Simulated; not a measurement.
# Zn2Al2, r2SCANh: a self-consistent calculation at fixed positions

Program: an electronic-structure code (development build), plane waves with its own PAW datasets. The cell is a known structure type with other elements put in, at an estimated volume. It was generated, and needn't be a real material.

## Input

Lengths are in Å, energies in eV and positions fractional. Keys for the starting density, mixing and convergence are left out.

```yaml
crystal:
  lattice:
    - [1.798279, 3.114709, 0.0]
    - [-1.798279, 3.114709, 0.0]
    - [0.0, 0.0, 5.744023]
  atoms:
    - { symbol: Zn, position: [0.3333, 0.3334, 0.0] }
    - { symbol: Zn, position: [0.6666, 0.6667, 0.5] }
    - { symbol: Al, position: [0.3333, 0.3334, 0.3813] }
    - { symbol: Al, position: [0.6666, 0.6667, 0.8813] }
kpoints:
  mp_grid: { grid: [4, 4, 2], shift: [0, 0, 0] }
magnetization:
  spin_polarized: false
scf:
  occupations: { method: fermi_dirac }
hamiltonian:
  pseudopotentials: { kind: paw }
  xc: r2scanh
basis:
  ecutwfc: 500
```

## Result

The hybrid ran on the mesh above. Its free energy and density were then corrected to a 6×6×3 mesh, by adding the change that an r2SCAN run showed between the two meshes.

- Free energy: -7725.1370 eV per cell, -1931.2842 eV per atom (its zero depends on the PAW datasets)
- Valence electrons: 30
- k-points at the start of the run: 14
- Spin: not polarised

Electrons near each atom are the smooth valence density's integral over a sphere (radii in Å: Zn 1.40, Al 1.40). The spheres may overlap, only waves up to 11 Å⁻¹ are summed, and the values aren't ionic charges.

| Atom | Electrons |
|---|---|
| Zn 1 | 11.91 |
| Zn 2 | 11.91 |
| Al 3 | 2.69 |
| Al 4 | 2.69 |

Long-wave Fourier components of the smooth valence density, as its integral over the cell times exp(-iG·r), in electrons:

| h k l | d, Å | Re | Im |
|---|---|---|---|
| 0 1 0 | 3.115 | -9.14 | 0.00 |
| 1 0 0 | 3.115 | -9.14 | 0.00 |
| 1 1 0 | 3.115 | -9.14 | 0.00 |
| 0 0 2 | 2.872 | 16.6 | 0.77 |
| 0 1 1 | 2.738 | -0.35 | -13.5 |
| 0 1 -1 | 2.738 | 0.34 | -13.5 |
| 1 0 1 | 2.738 | -0.34 | -13.5 |
| 1 0 -1 | 2.738 | 0.35 | -13.5 |
| 1 1 1 | 2.738 | 0.34 | 13.5 |
| 1 1 -1 | 2.738 | -0.34 | 13.5 |
| 0 1 2 | 2.111 | -6.60 | 0.07 |
| 0 1 -2 | 2.111 | -6.60 | -0.07 |
| 1 0 2 | 2.111 | -6.60 | 0.07 |
| 1 0 -2 | 2.111 | -6.60 | -0.07 |

This state isn't known to be the ground state.
